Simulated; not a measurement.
# Rb3Y3Ga2, a composed functional: a self-consistent calculation at fixed positions

Program: an electronic-structure code (development build), plane waves with its own PAW datasets. The cell is a known structure type with other elements put in, then strained and with its atoms displaced. It was generated, and needn't be a real material.

## Input

Lengths are in Å, energies in eV and positions fractional. Keys for the starting density, mixing and convergence are left out.

```yaml
crystal:
  lattice:
    - [3.316801, 5.784796, -0.025996]
    - [-3.165445, 5.697411, -0.063171]
    - [-3.174181, 1.812236, 7.403637]
  atoms:
    - { symbol: Rb, position: [0.481323, 0.013357, 0.513901] }
    - { symbol: Rb, position: [0.07788, 0.866566, 0.240667] }
    - { symbol: Rb, position: [0.967684, 0.130144, 0.778985] }
    - { symbol: "Y", position: [0.506501, 0.489309, 0.973404] }
    - { symbol: "Y", position: [0.023153, 0.519213, 0.028488] }
    - { symbol: "Y", position: [0.510041, 0.984234, 0.992173] }
    - { symbol: Ga, position: [0.194089, 0.516199, 0.733901] }
    - { symbol: Ga, position: [0.783368, 0.487545, 0.2469] }
kpoints:
  mp_grid: { grid: [3, 4, 3], shift: [0.0, 0.0, 0.5] }
magnetization:
  spin_polarized: false
scf:
  occupations: { method: fermi_dirac }
  lower_state_search: "off"
hamiltonian:
  pseudopotentials: { kind: paw }
  xc: { exchange: { b88: 0.4, slater: 0.6 }, correlation: pbesol }
basis:
  ecutwfc: 420
```

## Result

- Free energy: -28357.0991 eV per cell, -3544.6374 eV per atom (its zero depends on the PAW datasets)
- Energy extrapolated to zero smearing: -28356.9357 eV per cell
- Valence electrons: 86
- k-points at the start of the run: 19
- Spin: not polarised

Electrons near each atom are the smooth valence density's integral over a sphere (radii in Å: Rb 1.40, Y 1.40, Ga 1.40). The spheres may overlap, only waves up to 11 Å⁻¹ are summed, and the values aren't ionic charges.

| Atom | Electrons |
|---|---|
| Rb 1 | 7.44 |
| Rb 2 | 7.49 |
| Rb 3 | 7.51 |
| Y 4 | 9.00 |
| Y 5 | 9.19 |
| Y 6 | 9.08 |
| Ga 7 | 12.03 |
| Ga 8 | 12.15 |

Long-wave Fourier components of the smooth valence density, as its integral over the cell times exp(-iG·r), in electrons:

| h k l | d, Å | Re | Im |
|---|---|---|---|
| 0 0 1 | 7.436 | 21.5 | 0.83 |
| 1 1 0 | 5.579 | -7.50 | 0.10 |
| 1 0 0 | 5.534 | 3.80 | -2.52 |
| 0 1 1 | 5.390 | -4.74 | 2.33 |
| 1 0 -1 | 5.077 | -17.7 | 3.47 |
| 1 1 1 | 5.071 | -15.6 | -0.03 |
| 0 1 0 | 5.026 | -15.3 | 1.06 |
| 1 1 -1 | 4.032 | 15.3 | 0.66 |
| 1 0 1 | 3.994 | 15.6 | 0.31 |
| 0 1 2 | 3.910 | 15.0 | 3.27 |
| 0 0 2 | 3.718 | -6.14 | -1.61 |
| 0 1 -1 | 3.515 | -15.1 | -0.04 |
| 1 0 -2 | 3.511 | -23.0 | 3.43 |
| 1 1 2 | 3.496 | -12.4 | 8.41 |

This state isn't known to be the ground state.
